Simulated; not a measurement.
# NdAg2In, a composed functional: a self-consistent calculation at fixed positions

Program: an electronic-structure code (development build), plane waves with its own PAW datasets. The cell is a known structure type with other elements put in, at an estimated volume. It was generated, and needn't be a real material.

## Input

Lengths are in Å, energies in eV and positions fractional. Keys for the starting density, mixing and convergence are left out.

```yaml
crystal:
  lattice:
    - [0.0, 3.592363, 3.592363]
    - [3.592363, 0.0, 3.592363]
    - [3.592363, 3.592363, 0.0]
  atoms:
    - { symbol: Nd, position: [0.5, 0.5, 0.5] }
    - { symbol: Ag, position: [0.25, 0.25, 0.25] }
    - { symbol: Ag, position: [0.75, 0.75, 0.75] }
    - { symbol: In, position: [0.0, 0.0, 0.0] }
kpoints:
  mp_grid: { grid: [3, 3, 3], shift: [0, 0, 0] }
magnetization:
  spin_polarized: false
scf:
  occupations: { method: fermi_dirac }
hamiltonian:
  pseudopotentials: { kind: paw }
  xc: { exchange: pbe, correlation: pbe, exx: { coeff: 0.195 } }
basis:
  ecutwfc: 420
```

## Result

The hybrid ran on the mesh above. Its free energy and density were then corrected to a 4×4×4 mesh, by adding the change that a PBE run showed between the two meshes.

- Free energy: -28115.4378 eV per cell, -7028.8595 eV per atom (its zero depends on the PAW datasets)
- Valence electrons: 65
- Spin: not polarised

Electrons near each atom are the smooth valence density's integral over a sphere (radii in Å: Nd 1.40, Ag 1.40, In 1.40). The spheres may overlap, only waves up to 11 Å⁻¹ are summed, and the values aren't ionic charges.

| Atom | Electrons |
|---|---|
| Nd 1 | 11.48 |
| Ag 2 | 18.08 |
| Ag 3 | 18.08 |
| In 4 | 11.41 |

Long-wave Fourier components of the smooth valence density, as its integral over the cell times exp(-iG·r), in electrons:

| h k l | d, Å | Re | Im |
|---|---|---|---|
| 0 0 1 | 4.148 | 0.56 | 0.00 |
| 0 1 0 | 4.148 | 0.56 | 0.00 |
| 1 0 0 | 4.148 | 0.55 | 0.00 |
| 1 1 1 | 4.148 | 0.58 | 0.00 |
| 0 1 1 | 3.592 | -11.7 | 0.00 |
| 1 0 1 | 3.592 | -11.7 | 0.00 |
| 1 1 0 | 3.592 | -11.7 | 0.00 |
| 0 1 -1 | 2.540 | 33.5 | 0.00 |
| 1 0 -1 | 2.540 | 33.5 | 0.00 |
| 1 1 2 | 2.540 | 33.5 | 0.00 |
| 1 2 1 | 2.540 | 33.5 | 0.00 |
| 1 -1 0 | 2.540 | 33.5 | 0.00 |
| 2 1 1 | 2.540 | 33.5 | 0.00 |
| 0 1 2 | 2.166 | 1.42 | 0.00 |

This state isn't known to be the ground state.
